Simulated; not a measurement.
# Nb2Al2Si2, a composed functional: a self-consistent calculation at fixed positions

Program: an electronic-structure code (development build), plane waves with its own PAW datasets. The cell is a known structure type with other elements put in, at an estimated volume. It was generated, and needn't be a real material.

## Input

Lengths are in Å, energies in eV and positions fractional. Keys for the starting density, mixing and convergence are left out.

```yaml
crystal:
  lattice:
    - [3.404434, 0.0, 0.0]
    - [1.702217, -7.393446, 0.0]
    - [0.0, 0.0, -3.298524]
  atoms:
    - { symbol: Nb, position: [0.91002, 0.17996, 0.75] }
    - { symbol: Nb, position: [0.08998, 0.82004, 0.25] }
    - { symbol: Al, position: [0.30058, 0.39884, 0.25] }
    - { symbol: Al, position: [0.69942, 0.60116, 0.75] }
    - { symbol: Si, position: [0.4645, 0.071, 0.25] }
    - { symbol: Si, position: [0.5355, 0.929, 0.75] }
kpoints:
  mp_grid: { grid: [5, 3, 6], shift: [0.5, 0.0, 0.5] }
magnetization:
  spin_polarized: false
scf:
  occupations: { method: gaussian, width: 0.228 }
  lower_state_search: "off"
hamiltonian:
  pseudopotentials: { kind: paw }
  xc: { exchange: r2scan, correlation: pbe }
basis:
  ecutwfc: 500
```

## Result

- Free energy: -11484.6256 eV per cell, -1914.1043 eV per atom (its zero depends on the PAW datasets)
- Energy extrapolated to zero smearing: -11484.6075 eV per cell
- Valence electrons: 40
- k-points at the start of the run: 24
- Spin: not polarised

Electrons near each atom are the smooth valence density's integral over a sphere (radii in Å: Nb 1.40, Al 1.40, Si 1.40). The spheres may overlap, only waves up to 11 Å⁻¹ are summed, and the values aren't ionic charges.

| Atom | Electrons |
|---|---|
| Nb 1 | 11.86 |
| Nb 2 | 11.86 |
| Al 3 | 2.27 |
| Al 4 | 2.27 |
| Si 5 | 5.15 |
| Si 6 | 5.15 |

Long-wave Fourier components of the smooth valence density, as its integral over the cell times exp(-iG·r), in electrons:

| h k l | d, Å | Re | Im |
|---|---|---|---|
| 0 1 0 | 7.393 | 12.0 | 0.00 |
| 0 2 0 | 3.697 | -7.76 | 0.00 |
| 1 0 0 | 3.318 | 9.52 | 0.00 |
| 1 1 0 | 3.318 | 9.52 | 0.00 |
| 0 1 1 | 3.012 | 10.8 | 0.00 |
| 0 1 -1 | 3.012 | -10.8 | 0.00 |
| 1 2 0 | 2.801 | -2.52 | 0.00 |
| 1 -1 0 | 2.801 | -2.52 | 0.00 |
| 0 3 0 | 2.465 | -9.79 | 0.00 |
| 0 2 1 | 2.461 | 7.49 | 0.00 |
| 0 2 -1 | 2.461 | -7.49 | 0.00 |
| 1 0 1 | 2.339 | -5.39 | 0.00 |
| 1 0 -1 | 2.339 | 5.39 | 0.00 |
| 1 1 1 | 2.339 | 5.39 | 0.00 |

This state isn't known to be the ground state.
